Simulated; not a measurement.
# Si4Pr2, r2SCAN +U: a self-consistent calculation at fixed positions

Program: an electronic-structure code (development build), plane waves with its own PAW datasets. The cell is strained, with displaced atoms. It was generated, and needn't be a real material.

## Input

Lengths are in Å, energies in eV and positions fractional. Keys for the starting density, mixing and convergence are left out.

```yaml
crystal:
  lattice:
    - [-0.048569, 4.164146, -0.057149]
    - [4.153826, -0.048569, -0.014324]
    - [2.076231, 2.151958, -6.96056]
  atoms:
    - { symbol: Si, position: [0.421359, 0.421321, 0.174636], spin: 0.0 }
    - { symbol: Si, position: [0.163303, 0.653674, 0.671428], spin: 0.0 }
    - { symbol: Si, position: [0.354794, 0.838414, 0.329134], spin: 0.0 }
    - { symbol: Si, position: [0.578677, 0.591062, 0.841761], spin: 0.0 }
    - { symbol: Pr, position: [0.986393, 0.99762, 0.994202], spin: 2.0 }
    - { symbol: Pr, position: [0.732686, 0.260505, 0.516793], spin: 2.0 }
kpoints:
  mp_grid: { grid: [5, 5, 3], shift: [0.0, 0.5, 0.0] }
magnetization:
  spin_polarized: true
scf:
  occupations: { method: gaussian, width: 0.0327 }
hamiltonian:
  pseudopotentials: { kind: paw }
  xc: r2scan
  hubbard:
    projectors: all-electron-ortho-atomic
    sites: [{ species: Pr, l: f, u_eff: 3.73 }]
basis:
  ecutwfc: 500
```

## Result

- Free energy: -16456.6398 eV per cell, -2742.7733 eV per atom (its zero depends on the PAW datasets)
- Energy extrapolated to zero smearing: -16456.6391 eV per cell
- Valence electrons: 42
- k-points at the start of the run: 38
- Spin: collinear
- Total spin moment of the cell: about 4.2 μB

Electrons near each atom are the smooth valence density's integral over a sphere (radii in Å: Si 1.40, Pr 1.40). The spheres may overlap, only waves up to 11 Å⁻¹ are summed, and the values aren't ionic charges. The spin moments are the program's own, from other spheres that don't overlap.

| Atom | Electrons | Spin moment, μB |
|---|---|---|
| Si 1 | 3.66 | -0.01 |
| Si 2 | 3.63 | -0.01 |
| Si 3 | 3.63 | -0.01 |
| Si 4 | 3.66 | -0.01 |
| Pr 5 | 10.48 | 2.02 |
| Pr 6 | 10.46 | 2.03 |

Long-wave Fourier components of the smooth valence density, as its integral over the cell times exp(-iG·r), in electrons:

| h k l | d, Å | Re | Im |
|---|---|---|---|
| 0 0 1 | 6.923 | 0.22 | 1.38 |
| 1 0 1 | 4.016 | 4.61 | -3.12 |
| 0 1 1 | 3.986 | 5.78 | 4.92 |
| 0 1 0 | 3.970 | 3.78 | -4.20 |
| 1 0 0 | 3.956 | 3.21 | 5.12 |
| 0 0 2 | 3.461 | 9.93 | -0.75 |
| 1 0 2 | 3.134 | 6.48 | 6.75 |
| 0 1 2 | 3.098 | 4.14 | -5.05 |
| 0 1 -1 | 3.076 | 5.53 | 5.82 |
| 1 0 -1 | 3.050 | 6.76 | -5.49 |
| 1 -1 0 | 2.975 | 0.09 | -0.29 |
| 1 1 1 | 2.906 | -0.03 | 0.95 |
| 1 -1 1 | 2.748 | 11.2 | 0.78 |
| 1 -1 -1 | 2.719 | 10.8 | 1.49 |

This state isn't known to be the ground state. An open f shell has many self-consistent states, and a run often ends in a higher one.
